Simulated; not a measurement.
# Nb2Cu3Se2O2, PBE: a self-consistent calculation at fixed positions

Program: an electronic-structure code (development build), plane waves with its own PAW datasets. The cell is a known structure type with other elements put in, then strained and with its atoms displaced. It was generated, and needn't be a real material.

## Input

Lengths are in Å, energies in eV and positions fractional. Keys for the starting density, mixing and convergence are left out.

```yaml
crystal:
  lattice:
    - [0.019056, 3.72447, -0.017639]
    - [3.724561, 0.019056, 0.021829]
    - [1.821085, 1.91275, -8.510309]
  atoms:
    - { symbol: Nb, position: [0.608525, 0.58855, 0.813644], spin: 1.0 }
    - { symbol: Nb, position: [0.401137, 0.411187, 0.183391], spin: 1.0 }
    - { symbol: Cu, position: [0.006387, 0.98961, 0.997541], spin: 1.0 }
    - { symbol: Se, position: [0.173306, 0.168016, 0.660952] }
    - { symbol: Se, position: [0.83006, 0.823742, 0.341015] }
    - { symbol: Cu, position: [0.233168, 0.749823, 0.502071], spin: 1.0 }
    - { symbol: Cu, position: [0.751219, 0.256304, 0.497115], spin: 1.0 }
    - { symbol: O, position: [0.998525, 0.492325, 0.999098] }
    - { symbol: O, position: [0.499573, 0.995864, 0.001127] }
kpoints:
  mp_grid: { grid: [5, 5, 2], shift: [0.0, 0.5, 0.5] }
magnetization:
  spin_polarized: true
scf:
  occupations: { method: fermi_dirac }
hamiltonian:
  pseudopotentials: { kind: paw }
  xc: pbe
basis:
  ecutwfc: 420
```

## Result

- Free energy: -41048.3996 eV per cell, -4560.9333 eV per atom (its zero depends on the PAW datasets)
- Energy extrapolated to zero smearing: -41048.2828 eV per cell
- Valence electrons: 127
- k-points at the start of the run: 25
- Spin: collinear
- Total spin moment of the cell: about 2.2 μB

Electrons near each atom are the smooth valence density's integral over a sphere (radii in Å: Nb 1.40, Cu 1.40, Se 1.40, O 0.95). The spheres may overlap, only waves up to 11 Å⁻¹ are summed, and the values aren't ionic charges. The spin moments are the program's own, from other spheres that don't overlap.

| Atom | Electrons | Spin moment, μB |
|---|---|---|
| Nb 1 | 11.11 | 0.67 |
| Nb 2 | 11.10 | 0.64 |
| Cu 3 | 19.92 | 0.02 |
| Se 4 | 15.48 | 0.01 |
| Se 5 | 15.51 | 0.01 |
| Cu 6 | 19.22 | 0.03 |
| Cu 7 | 19.22 | 0.03 |
| O 8 | 5.70 | 0.00 |
| O 9 | 5.71 | 0.00 |

Long-wave Fourier components of the smooth valence density, as its integral over the cell times exp(-iG·r), in electrons:

| h k l | d, Å | Re | Im |
|---|---|---|---|
| 0 0 1 | 8.512 | -13.5 | 0.37 |
| 0 0 2 | 4.256 | 36.1 | 0.57 |
| 0 1 0 | 3.647 | 12.6 | 1.22 |
| 1 0 1 | 3.646 | 12.1 | -0.26 |
| 1 0 0 | 3.631 | 16.0 | -0.23 |
| 0 1 1 | 3.629 | 14.4 | 1.19 |
| 0 1 -1 | 3.131 | -4.31 | -0.06 |
| 1 0 2 | 3.127 | -5.30 | 0.54 |
| 1 0 -1 | 3.100 | -6.18 | -0.98 |
| 0 1 2 | 3.097 | -4.43 | 0.95 |
| 0 0 3 | 2.837 | 3.14 | -0.31 |
| 1 1 1 | 2.647 | 9.88 | -0.74 |
| 1 -1 0 | 2.620 | 9.61 | -4.14 |
| 1 1 0 | 2.529 | 25.4 | 0.52 |

This state isn't known to be the ground state.
